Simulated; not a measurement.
# Mn6Zn2N2, a composed functional: a self-consistent calculation at fixed positions

Program: an electronic-structure code (development build), plane waves with its own PAW datasets. The cell is a slab in vacuum. It was generated, and needn't be a real material.

## Input

Lengths are in Å, energies in eV and positions fractional. Keys for the starting density, mixing and convergence are left out.

```yaml
crystal:
  lattice:
    - [3.91168, 0.0, 0.0]
    - [0.018696, 3.906843, 0.0]
    - [0.0, 0.0, 14.990657]
  atoms:
    - { symbol: Mn, position: [0.013504, 0.484762, 0.067377] }
    - { symbol: Mn, position: [0.957191, 0.479255, 0.325161] }
    - { symbol: Mn, position: [0.503593, 0.976634, 0.065151] }
    - { symbol: Mn, position: [0.509424, 0.027858, 0.32599] }
    - { symbol: Mn, position: [0.51747, 0.490547, 0.198383] }
    - { symbol: Mn, position: [0.481897, 0.499733, 0.457505] }
    - { symbol: Zn, position: [0.003506, 0.026868, 0.189537] }
    - { symbol: Zn, position: [0.999544, 0.007865, 0.457747] }
    - { symbol: "N", position: [0.498798, 0.529304, 0.059491] }
    - { symbol: "N", position: [0.5186, 0.506587, 0.325124] }
kpoints:
  mp_grid: { grid: [5, 5, 1], shift: [0.0, 0.0, 0.0] }
magnetization:
  spin_polarized: false
scf:
  occupations: { method: fermi_dirac }
  lower_state_search: "off"
hamiltonian:
  pseudopotentials: { kind: paw }
  xc: { exchange: b88, correlation: lda }
basis:
  ecutwfc: 420
```

## Result

- Free energy: -31094.6477 eV per cell, -3109.4648 eV per atom (its zero depends on the PAW datasets)
- Energy extrapolated to zero smearing: -31094.2745 eV per cell
- Valence electrons: 124
- k-points at the start of the run: 13
- Spin: not polarised

Electrons near each atom are the smooth valence density's integral over a sphere (radii in Å: Mn 1.40, Zn 1.40, N 1.02). The spheres may overlap, only waves up to 11 Å⁻¹ are summed, and the values aren't ionic charges.

| Atom | Electrons |
|---|---|
| Mn 1 | 14.75 |
| Mn 2 | 15.21 |
| Mn 3 | 14.93 |
| Mn 4 | 14.96 |
| Mn 5 | 14.88 |
| Mn 6 | 14.34 |
| Zn 7 | 11.41 |
| Zn 8 | 11.19 |
| N 9 | 5.07 |
| N 10 | 5.31 |

Long-wave Fourier components of the smooth valence density, as its integral over the cell times exp(-iG·r), in electrons:

| h k l | d, Å | Re | Im |
|---|---|---|---|
| 0 0 1 | 14.991 | -0.69 | -76.2 |
| 0 0 2 | 7.495 | 5.62 | -0.69 |
| 0 0 3 | 4.997 | 3.53 | -29.2 |
| 1 0 0 | 3.912 | -12.7 | 3.39 |
| 0 1 0 | 3.907 | -12.7 | -4.99 |
| 1 0 1 | 3.785 | 4.36 | 6.87 |
| 1 0 -1 | 3.785 | -4.09 | -9.02 |
| 0 1 1 | 3.781 | -4.82 | 10.7 |
| 0 1 -1 | 3.781 | 4.94 | -5.72 |
| 0 0 4 | 3.748 | 3.04 | -13.7 |
| 1 0 2 | 3.468 | -2.75 | -6.56 |
| 1 0 -2 | 3.468 | 2.60 | -3.16 |
| 0 1 2 | 3.465 | 2.84 | 3.29 |
| 0 1 -2 | 3.465 | -1.87 | 4.97 |

This state isn't known to be the ground state.
